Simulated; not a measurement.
# W2Li2O8Ni, a composed functional: a self-consistent calculation at fixed positions

Program: an electronic-structure code (development build), plane waves with its own PAW datasets. The cell matches entry 4002304 of the Crystallography Open Database, at 0.971 times its volume per atom.

## Input

Lengths are in Å, energies in eV and positions fractional. Keys for the starting density, mixing and convergence are left out.

```yaml
crystal:
  lattice:
    - [4.859543, 0.0, 0.0]
    - [-2.384028, 5.009469, 0.0]
    - [0.149381, 2.164938, 5.361274]
  atoms:
    - { symbol: W, position: [0.2643, 0.5337, 0.6649] }
    - { symbol: W, position: [0.7357, 0.4663, 0.3351] }
    - { symbol: Li, position: [0.027, 0.072, 0.254] }
    - { symbol: Li, position: [0.973, 0.928, 0.746] }
    - { symbol: O, position: [0.9678, 0.2421, 0.9231] }
    - { symbol: O, position: [0.0322, 0.7579, 0.0769] }
    - { symbol: O, position: [0.5136, 0.7499, 0.81] }
    - { symbol: O, position: [0.4864, 0.2501, 0.19] }
    - { symbol: O, position: [0.5482, 0.7218, 0.3299] }
    - { symbol: O, position: [0.4518, 0.2782, 0.6701] }
    - { symbol: O, position: [0.0437, 0.7276, 0.543] }
    - { symbol: O, position: [0.9563, 0.2724, 0.457] }
    - { symbol: Ni, position: [0.5, 0.0, 0.0] }
kpoints:
  mp_grid: { grid: [4, 4, 4], shift: [0.5, 0.0, 0.5] }
magnetization:
  spin_polarized: false
scf:
  occupations: { method: cold, width: 0.0847 }
  lower_state_search: "off"
hamiltonian:
  pseudopotentials: { kind: paw }
  xc:
    exchange: { pbe: { weight: 1.0, kappa: 0.915, mu: 0.2357 } }
    correlation: lyp
basis:
  ecutwfc: 420
```

## Result

- Free energy: -31620.7779 eV per cell, -2432.3675 eV per atom (its zero depends on the PAW datasets)
- Energy extrapolated to zero smearing: -31620.7764 eV per cell
- Valence electrons: 100
- k-points at the start of the run: 32
- Spin: not polarised

Electrons near each atom are the smooth valence density's integral over a sphere (radii in Å: W 1.40, Li 1.40, O 0.95, Ni 1.38). The spheres may overlap, only waves up to 11 Å⁻¹ are summed, and the values aren't ionic charges.

| Atom | Electrons |
|---|---|
| W 1 | 13.86 |
| W 2 | 13.86 |
| Li 3 | 3.63 |
| Li 4 | 3.63 |
| O 5 | 5.83 |
| O 6 | 5.83 |
| O 7 | 5.83 |
| O 8 | 5.83 |
| O 9 | 5.82 |
| O 10 | 5.82 |
| O 11 | 5.84 |
| O 12 | 5.84 |
| Ni 13 | 17.65 |

Long-wave Fourier components of the smooth valence density, as the integral over the cell of the density times exp(-iG·r), in electrons:

| h k l | d, Å | Re | Im |
|---|---|---|---|
| 0 0 1 | 5.361 | 2.84 | 0.00 |
| 0 1 0 | 4.645 | -2.82 | 0.00 |
| 0 1 1 | 4.425 | 23.8 | 0.00 |
| 1 -1 0 | 4.306 | -13.5 | 0.00 |
| 1 0 0 | 4.304 | -12.7 | 0.00 |
| 1 0 1 | 3.730 | 2.16 | 0.00 |
| 1 -1 -1 | 3.638 | 4.06 | 0.00 |
| 1 -1 1 | 3.133 | -27.2 | 0.00 |
| 1 0 -1 | 3.076 | -26.1 | 0.00 |
| 0 1 -1 | 2.999 | 25.8 | 0.00 |
| 0 1 2 | 2.824 | 17.2 | 0.00 |
| 1 1 1 | 2.726 | -24.4 | 0.00 |
| 1 -2 -1 | 2.691 | -23.6 | 0.00 |
| 0 0 2 | 2.681 | 4.49 | 0.00 |

This state isn't known to be the ground state. Spin polarisation was switched off, and a magnetic state may lie much lower.
